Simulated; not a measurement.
# Ga4Ir8H4, r2SCAN: a self-consistent calculation at fixed positions

Program: an electronic-structure code (development build), plane waves with its own PAW datasets. The cell is disordered. It was generated, and needn't be a real material.

## Input

Lengths are in Å, energies in eV and positions fractional. Keys for the starting density, mixing and convergence are left out.

```yaml
crystal:
  lattice:
    - [5.564436, -0.627113, -0.584331]
    - [0.790262, 5.298877, -0.145376]
    - [0.998832, 0.282621, 6.385503]
  atoms:
    - { symbol: Ga, position: [0.765268, 0.017916, 0.604408] }
    - { symbol: Ga, position: [0.204147, 0.569768, 0.279798] }
    - { symbol: Ga, position: [0.081331, 0.176089, 0.445179] }
    - { symbol: Ga, position: [0.669306, 0.854121, 0.298421] }
    - { symbol: Ir, position: [0.58587, 0.246515, 0.87255] }
    - { symbol: Ir, position: [0.982942, 0.848741, 0.0221] }
    - { symbol: Ir, position: [0.846522, 0.592416, 0.719818] }
    - { symbol: Ir, position: [0.328626, 0.090643, 0.15951] }
    - { symbol: Ir, position: [0.288331, 0.469122, 0.643014] }
    - { symbol: Ir, position: [0.951644, 0.345708, 0.059248] }
    - { symbol: Ir, position: [0.347914, 0.935737, 0.670014] }
    - { symbol: Ir, position: [0.490142, 0.687796, 0.994602] }
    - { symbol: H, position: [0.159734, 0.571307, 0.90803] }
    - { symbol: H, position: [0.96766, 0.482539, 0.460608] }
    - { symbol: H, position: [0.248416, 0.289501, 0.908978] }
    - { symbol: H, position: [0.148357, 0.102337, 0.867532] }
kpoints:
  mp_grid: { grid: [3, 4, 3], shift: [0.0, 0.0, 0.0] }
magnetization:
  spin_polarized: false
scf:
  occupations: { method: fermi_dirac }
  lower_state_search: "off"
hamiltonian:
  pseudopotentials: { kind: paw }
  xc: r2scan
basis:
  ecutwfc: 500
```

## Result

- Free energy: -110805.6641 eV per cell, -6925.3540 eV per atom (its zero depends on the PAW datasets)
- Energy extrapolated to zero smearing: -110805.5099 eV per cell
- Valence electrons: 192
- k-points at the start of the run: 19
- Spin: not polarised

Electrons near each atom are the smooth valence density's integral over a sphere (radii in Å: Ga 1.40, Ir 1.40, H 0.66). The spheres may overlap, only waves up to 11 Å⁻¹ are summed, and the values aren't ionic charges.

| Atom | Electrons |
|---|---|
| Ga 1 | 12.93 |
| Ga 2 | 12.68 |
| Ga 3 | 13.03 |
| Ga 4 | 12.44 |
| Ir 5 | 16.55 |
| Ir 6 | 16.27 |
| Ir 7 | 16.27 |
| Ir 8 | 16.48 |
| Ir 9 | 16.33 |
| Ir 10 | 16.33 |
| Ir 11 | 16.24 |
| Ir 12 | 16.28 |
| H 13 | 0.67 |
| H 14 | 0.69 |
| H 15 | 0.70 |
| H 16 | 0.67 |

Long-wave Fourier components of the smooth valence density, as its integral over the cell times exp(-iG·r), in electrons:

| h k l | d, Å | Re | Im |
|---|---|---|---|
| 0 0 1 | 6.458 | 17.9 | 12.5 |
| 1 0 0 | 5.620 | 1.55 | -11.5 |
| 0 1 0 | 5.352 | 6.24 | 3.07 |
| 1 0 1 | 4.335 | -16.4 | -3.92 |
| 0 1 1 | 4.199 | -4.95 | -5.71 |
| 1 0 -1 | 4.151 | 7.89 | 18.4 |
| 0 1 -1 | 4.047 | -8.25 | 12.4 |
| 1 1 0 | 3.949 | -18.8 | -0.33 |
| 1 -1 0 | 3.807 | -2.95 | 13.3 |
| 1 1 1 | 3.460 | 2.97 | 2.16 |
| 1 1 -1 | 3.285 | 16.5 | -17.0 |
| 1 -1 1 | 3.284 | 12.1 | -28.1 |
| 1 -1 -1 | 3.275 | -22.7 | -14.2 |
| 0 0 2 | 3.229 | 0.09 | -24.1 |

This state isn't known to be the ground state.
